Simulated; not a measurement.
# F4K4, a composed functional: a self-consistent calculation at fixed positions

Program: an electronic-structure code (development build), plane waves with its own PAW datasets. The cell is a known structure type with other elements put in, then strained and with its atoms displaced. It was generated, and needn't be a real material.

## Input

Lengths are in Å, energies in eV and positions fractional. Keys for the starting density, mixing and convergence are left out.

```yaml
crystal:
  lattice:
    - [5.051329, -0.029719, -0.010856]
    - [-2.551403, 4.340465, -0.014506]
    - [-0.02369, -0.050228, 10.930319]
  atoms:
    - { symbol: F, position: [0.390226, 0.698919, 0.635849] }
    - { symbol: F, position: [0.675035, 0.347706, 0.136491] }
    - { symbol: F, position: [0.349314, 0.661733, 0.85182] }
    - { symbol: F, position: [0.654738, 0.351397, 0.35262] }
    - { symbol: K, position: [0.341836, 0.696483, 0.253522] }
    - { symbol: K, position: [0.650793, 0.376575, 0.770309] }
    - { symbol: K, position: [0.987499, 0.007451, 0.99734] }
    - { symbol: K, position: [0.005622, 0.996695, 0.503676] }
kpoints:
  mp_grid: { grid: [3, 3, 1], shift: [0, 0, 0] }
magnetization:
  spin_polarized: false
scf:
  occupations: { method: fermi_dirac }
hamiltonian:
  pseudopotentials: { kind: paw }
  xc:
    exchange: pbe
    correlation: pbe
    exx: { coeff: 0.302, omega: 0.103 }
basis:
  ecutwfc: 420
```

## Result

The hybrid ran on the mesh above. Its free energy and density were then corrected to a 4×4×2 mesh, by adding the change that a PBE run showed between the two meshes.

- Free energy: -9393.6494 eV per cell, -1174.2062 eV per atom (its zero depends on the PAW datasets)
- Valence electrons: 64
- k-points at the start of the run: 5
- Spin: not polarised

Electrons near each atom are the smooth valence density's integral over a sphere (radii in Å: F 0.96, K 1.40). The spheres may overlap, only waves up to 11 Å⁻¹ are summed, and the values aren't ionic charges.

| Atom | Electrons |
|---|---|
| F 1 | 6.67 |
| F 2 | 6.67 |
| F 3 | 6.68 |
| F 4 | 6.67 |
| K 5 | 7.77 |
| K 6 | 7.78 |
| K 7 | 7.77 |
| K 8 | 7.76 |

Long-wave Fourier components of the smooth valence density, as its integral over the cell times exp(-iG·r), in electrons:

| h k l | d, Å | Re | Im |
|---|---|---|---|
| 0 0 1 | 10.930 | 0.79 | 0.26 |
| 0 0 2 | 5.465 | -5.44 | 1.60 |
| 1 -1 0 | 4.385 | -2.26 | -0.64 |
| 1 0 0 | 4.340 | -10.1 | 1.90 |
| 0 1 0 | 4.325 | -7.17 | 2.57 |
| 1 -1 1 | 4.071 | -8.15 | 3.14 |
| 1 -1 -1 | 4.068 | 6.69 | -3.61 |
| 1 0 -1 | 4.045 | -4.68 | 3.21 |
| 0 1 -1 | 4.035 | 5.51 | -1.70 |
| 1 0 1 | 4.022 | 6.48 | -0.02 |
| 0 1 1 | 4.009 | -8.22 | -2.68 |
| 0 0 3 | 3.643 | -1.87 | 1.10 |
| 1 -1 2 | 3.421 | 19.0 | 1.68 |
| 1 -1 -2 | 3.418 | 15.8 | 0.90 |

This state isn't known to be the ground state.
